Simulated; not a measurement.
# Zn2V4O8, r2SCAN: a self-consistent calculation at fixed positions

Program: an electronic-structure code (development build), plane waves with its own PAW datasets. The cell is a known structure type with other elements put in, at an estimated volume. It was generated, and needn't be a real material.

## Input

Lengths are in Å, energies in eV and positions fractional. Keys for the starting density, mixing and convergence are left out.

```yaml
crystal:
  lattice:
    - [0.0, 4.04593918, 4.04593918]
    - [4.04593918, 0.0, 4.04593918]
    - [4.04593918, 4.04593918, 0.0]
  atoms:
    - { symbol: Zn, position: [0.125, 0.125, 0.125] }
    - { symbol: Zn, position: [0.875, 0.875, 0.875] }
    - { symbol: V, position: [0.5, 0.5, 0.5] }
    - { symbol: V, position: [0.0, 0.5, 0.5] }
    - { symbol: V, position: [0.5, 0.5, 0.0] }
    - { symbol: V, position: [0.5, 0.0, 0.5] }
    - { symbol: O, position: [0.2639, 0.2639, 0.2639] }
    - { symbol: O, position: [0.2917, 0.7361, 0.7361] }
    - { symbol: O, position: [0.2639, 0.2639, 0.7083] }
    - { symbol: O, position: [0.7361, 0.2917, 0.7361] }
    - { symbol: O, position: [0.7083, 0.2639, 0.2639] }
    - { symbol: O, position: [0.7361, 0.7361, 0.7361] }
    - { symbol: O, position: [0.2639, 0.7083, 0.2639] }
    - { symbol: O, position: [0.7361, 0.7361, 0.2917] }
kpoints:
  mp_grid: { grid: [4, 4, 4], shift: [0.0, 0.0, 0.0] }
magnetization:
  spin_polarized: false
scf:
  occupations: { method: fermi_dirac, width: 0.0358 }
  lower_state_search: "off"
hamiltonian:
  pseudopotentials: { kind: paw }
  xc: r2scan
basis:
  ecutwfc: 500
```

## Result

- Free energy: -22876.4275 eV per cell, -1634.0305 eV per atom (its zero depends on the PAW datasets)
- Energy extrapolated to zero smearing: -22876.3952 eV per cell
- Valence electrons: 124
- k-points at the start of the run: 8
- Spin: not polarised

Electrons near each atom are the smooth valence density's integral over a sphere (radii in Å: Zn 1.40, V 1.40, O 0.95). The spheres may overlap, only waves up to 11 Å⁻¹ are summed, and the values aren't ionic charges.

| Atom | Electrons |
|---|---|
| Zn 1 | 11.95 |
| Zn 2 | 11.95 |
| V 3 | 13.74 |
| V 4 | 13.74 |
| V 5 | 13.74 |
| V 6 | 13.74 |
| O 7 | 5.90 |
| O 8 | 5.90 |
| O 9 | 5.90 |
| O 10 | 5.90 |
| O 11 | 5.90 |
| O 12 | 5.90 |
| O 13 | 5.90 |
| O 14 | 5.90 |

Long-wave Fourier components of the smooth valence density, as its integral over the cell times exp(-iG·r), in electrons:

| h k l | d, Å | Re | Im |
|---|---|---|---|
| 0 0 1 | 4.672 | -12.3 | 0.00 |
| 0 1 0 | 4.672 | -12.3 | 0.00 |
| 1 0 0 | 4.672 | -12.3 | 0.00 |
| 1 1 1 | 4.672 | 12.3 | 0.00 |
| 0 1 -1 | 2.861 | 17.4 | 0.00 |
| 1 0 -1 | 2.861 | 17.4 | 0.00 |
| 1 1 2 | 2.861 | -17.4 | 0.00 |
| 1 2 1 | 2.861 | -17.4 | 0.00 |
| 1 -1 0 | 2.861 | 17.4 | 0.00 |
| 2 1 1 | 2.861 | -17.4 | 0.00 |
| 0 1 2 | 2.440 | -23.3 | 0.00 |
| 0 2 1 | 2.440 | -23.3 | 0.00 |
| 1 0 2 | 2.440 | -23.3 | 0.00 |
| 1 1 -1 | 2.440 | 23.3 | 0.00 |

This state isn't known to be the ground state.
